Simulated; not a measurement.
# Bi4, PBE: a self-consistent calculation at fixed positions

Program: an electronic-structure code (development build), plane waves with its own PAW datasets. The cell is a known structure type with other elements put in, then strained and with its atoms displaced. It was generated, and needn't be a real material.

## Input

Lengths are in Å, energies in eV and positions fractional. Keys for the starting density, mixing and convergence are left out.

```yaml
crystal:
  lattice:
    - [4.575277, 0.050947, -0.003965]
    - [2.215963, -6.508478, -0.009097]
    - [0.004519, -0.005763, -5.263722]
  atoms:
    - { symbol: Bi, position: [0.485085, 0.144081, 0.954969] }
    - { symbol: Bi, position: [0.54044, 0.83093, 0.469316] }
    - { symbol: Bi, position: [0.154524, 0.646125, 0.998466] }
    - { symbol: Bi, position: [0.882483, 0.309361, 0.512296] }
kpoints:
  mp_grid: { grid: [4, 3, 4], shift: [0.0, 0.5, 0.5] }
magnetization:
  spin_polarized: false
scf:
  occupations: { method: fermi_dirac }
  lower_state_search: "off"
hamiltonian:
  pseudopotentials: { kind: paw }
  xc: pbe
basis:
  ecutwfc: 420
```

## Result

- Free energy: -49585.2070 eV per cell, -12396.3017 eV per atom (its zero depends on the PAW datasets)
- Energy extrapolated to zero smearing: -49585.1530 eV per cell
- Valence electrons: 60
- k-points at the start of the run: 24
- Spin: not polarised

Electrons near each atom are the smooth valence density's integral over a sphere (radii in Å: Bi 1.40). The spheres may overlap, only waves up to 11 Å⁻¹ are summed, and the values aren't ionic charges.

| Atom | Electrons |
|---|---|
| Bi 1 | 12.69 |
| Bi 2 | 12.67 |
| Bi 3 | 12.65 |
| Bi 4 | 12.65 |

Long-wave Fourier components of the smooth valence density, as its integral over the cell times exp(-iG·r), in electrons:

| h k l | d, Å | Re | Im |
|---|---|---|---|
| 0 1 0 | 6.533 | 1.68 | -0.63 |
| 0 0 1 | 5.264 | -0.22 | 2.07 |
| 1 0 0 | 4.348 | -7.04 | 0.05 |
| 1 1 0 | 4.288 | -7.49 | 0.20 |
| 0 1 1 | 4.103 | 3.34 | 1.58 |
| 0 1 -1 | 4.094 | -6.00 | 0.64 |
| 1 0 1 | 3.354 | -1.33 | -16.3 |
| 1 0 -1 | 3.350 | -1.83 | -15.7 |
| 1 1 1 | 3.328 | -2.66 | 28.3 |
| 1 1 -1 | 3.321 | 2.18 | 28.7 |
| 0 2 0 | 3.266 | -15.1 | -3.49 |
| 1 -1 0 | 3.190 | -22.4 | 5.20 |
| 1 2 0 | 3.120 | -12.3 | -2.34 |
| 0 2 1 | 2.778 | 8.25 | -24.7 |

This state isn't known to be the ground state.
